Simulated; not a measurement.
# Na3Au3Sb2, PBE: a self-consistent calculation at fixed positions

Program: an electronic-structure code (development build), plane waves with its own PAW datasets. The cell is a known structure type with other elements put in, then strained and with its atoms displaced. It was generated, and needn't be a real material.

## Input

Lengths are in Å, energies in eV and positions fractional. Keys for the starting density, mixing and convergence are left out.

```yaml
crystal:
  lattice:
    - [5.637975, 0.04439, 0.022255]
    - [-2.780545, 5.020105, 0.016591]
    - [-2.780417, 1.695614, 6.604149]
  atoms:
    - { symbol: Na, position: [0.494415, 0.503024, 0.498407] }
    - { symbol: Au, position: [0.48824, 0.981321, 0.013697] }
    - { symbol: Au, position: [0.012763, 0.514226, 0.997794] }
    - { symbol: Au, position: [0.488797, 0.505902, 0.005681] }
    - { symbol: Sb, position: [0.247104, 0.757244, 0.735711] }
    - { symbol: Sb, position: [0.760251, 0.225577, 0.283373] }
    - { symbol: Na, position: [0.070565, 0.930239, 0.236074] }
    - { symbol: Na, position: [0.919405, 0.079846, 0.750931] }
kpoints:
  mp_grid: { grid: [4, 4, 3], shift: [0.5, 0.0, 0.5] }
magnetization:
  spin_polarized: false
scf:
  occupations: { method: methfessel_paxton, width: 0.0147 }
  lower_state_search: "off"
hamiltonian:
  pseudopotentials: { kind: paw }
  xc: pbe
basis:
  ecutwfc: 420
```

## Result

- Free energy: -56876.5482 eV per cell, -7109.5685 eV per atom (its zero depends on the PAW datasets)
- Energy extrapolated to zero smearing: -56876.5482 eV per cell
- Valence electrons: 114
- k-points at the start of the run: 24
- Spin: not polarised

Electrons near each atom are the smooth valence density's integral over a sphere (radii in Å: Na 1.40, Au 1.40, Sb 1.40). The spheres may overlap, only waves up to 11 Å⁻¹ are summed, and the values aren't ionic charges.

| Atom | Electrons |
|---|---|
| Na 1 | 8.15 |
| Au 2 | 18.15 |
| Au 3 | 18.20 |
| Au 4 | 18.18 |
| Sb 5 | 13.74 |
| Sb 6 | 13.46 |
| Na 7 | 8.27 |
| Na 8 | 8.27 |

Long-wave Fourier components of the smooth valence density, as its integral over the cell times exp(-iG·r), in electrons:

| h k l | d, Å | Re | Im |
|---|---|---|---|
| 0 0 1 | 6.606 | 39.7 | -1.67 |
| 0 1 0 | 4.873 | -7.18 | 3.63 |
| 1 0 0 | 4.819 | -8.52 | -3.34 |
| 1 -1 -1 | 4.745 | -10.2 | 1.56 |
| 0 1 1 | 4.513 | -23.3 | 2.86 |
| 1 0 -1 | 4.409 | -22.6 | -6.12 |
| 1 -1 0 | 4.386 | -21.4 | 4.83 |
| 1 0 1 | 3.524 | 7.54 | -2.93 |
| 0 1 -1 | 3.514 | 7.12 | 6.51 |
| 1 -1 -2 | 3.477 | 6.23 | 2.10 |
| 0 0 2 | 3.303 | 12.7 | -1.48 |
| 0 1 2 | 3.133 | -26.4 | 0.52 |
| 1 -1 1 | 3.081 | -23.7 | -0.11 |
| 1 0 -2 | 3.076 | -24.7 | -4.96 |

This state isn't known to be the ground state.
